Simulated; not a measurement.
# P2Ag2K4, PBEsol: a self-consistent calculation at fixed positions

Program: an electronic-structure code (development build), plane waves with its own PAW datasets. The cell is strained, with displaced atoms. It was generated, and needn't be a real material.

## Input

Lengths are in Å, energies in eV and positions fractional. Keys for the starting density, mixing and convergence are left out.

```yaml
crystal:
  lattice:
    - [4.786359, 3.711642, 0.023026]
    - [4.808457, -3.739827, -0.001803]
    - [-0.012898, -0.019246, -5.773029]
  atoms:
    - { symbol: P, position: [0.243011, 0.760724, 0.755439] }
    - { symbol: P, position: [0.730217, 0.275657, 0.195602] }
    - { symbol: Ag, position: [0.523917, 0.53185, 0.998259] }
    - { symbol: Ag, position: [0.504934, 0.511533, 0.463041] }
    - { symbol: K, position: [0.684233, 0.96946, 0.749282] }
    - { symbol: K, position: [0.287577, 0.030643, 0.224356] }
    - { symbol: K, position: [0.965525, 0.696697, 0.230606] }
    - { symbol: K, position: [0.01215, 0.287924, 0.748789] }
kpoints:
  mp_grid: { grid: [3, 3, 3], shift: [0.5, 0.0, 0.0] }
magnetization:
  spin_polarized: false
scf:
  occupations: { method: fermi_dirac }
  lower_state_search: "off"
hamiltonian:
  pseudopotentials: { kind: paw }
  xc: pbesol
basis:
  ecutwfc: 420
```

## Result

- Free energy: -22590.2979 eV per cell, -2823.7872 eV per atom (its zero depends on the PAW datasets)
- Energy extrapolated to zero smearing: -22590.2974 eV per cell
- Valence electrons: 84
- k-points at the start of the run: 14
- Spin: not polarised

Electrons near each atom are the smooth valence density's integral over a sphere (radii in Å: P 1.39, Ag 1.40, K 1.40). The spheres may overlap, only waves up to 11 Å⁻¹ are summed, and the values aren't ionic charges.

| Atom | Electrons |
|---|---|
| P 1 | 4.50 |
| P 2 | 5.01 |
| Ag 3 | 18.53 |
| Ag 4 | 18.22 |
| K 5 | 7.88 |
| K 6 | 7.88 |
| K 7 | 7.87 |
| K 8 | 7.88 |

Long-wave Fourier components of the smooth valence density, as the integral over the cell of the density times exp(-iG·r), in electrons:

| h k l | d, Å | Re | Im |
|---|---|---|---|
| 0 1 0 | 5.902 | -23.5 | 4.46 |
| 1 0 0 | 5.868 | -24.0 | 3.62 |
| 0 0 1 | 5.773 | 3.92 | -3.28 |
| 1 1 0 | 4.797 | 25.7 | -8.67 |
| 0 1 1 | 4.132 | 4.37 | 6.26 |
| 1 0 -1 | 4.132 | 4.09 | -1.01 |
| 0 1 -1 | 4.122 | -3.47 | -3.04 |
| 1 0 1 | 4.099 | -3.83 | 4.82 |
| 1 -1 0 | 3.726 | 20.1 | 0.03 |
| 1 1 -1 | 3.698 | -0.34 | -1.04 |
| 1 1 1 | 3.682 | -0.09 | -6.42 |
| 1 -1 -1 | 3.140 | 20.2 | 2.57 |
| 1 -1 1 | 3.121 | -21.1 | -5.76 |
| 0 2 0 | 2.951 | 21.4 | -6.68 |

This state isn't known to be the ground state.
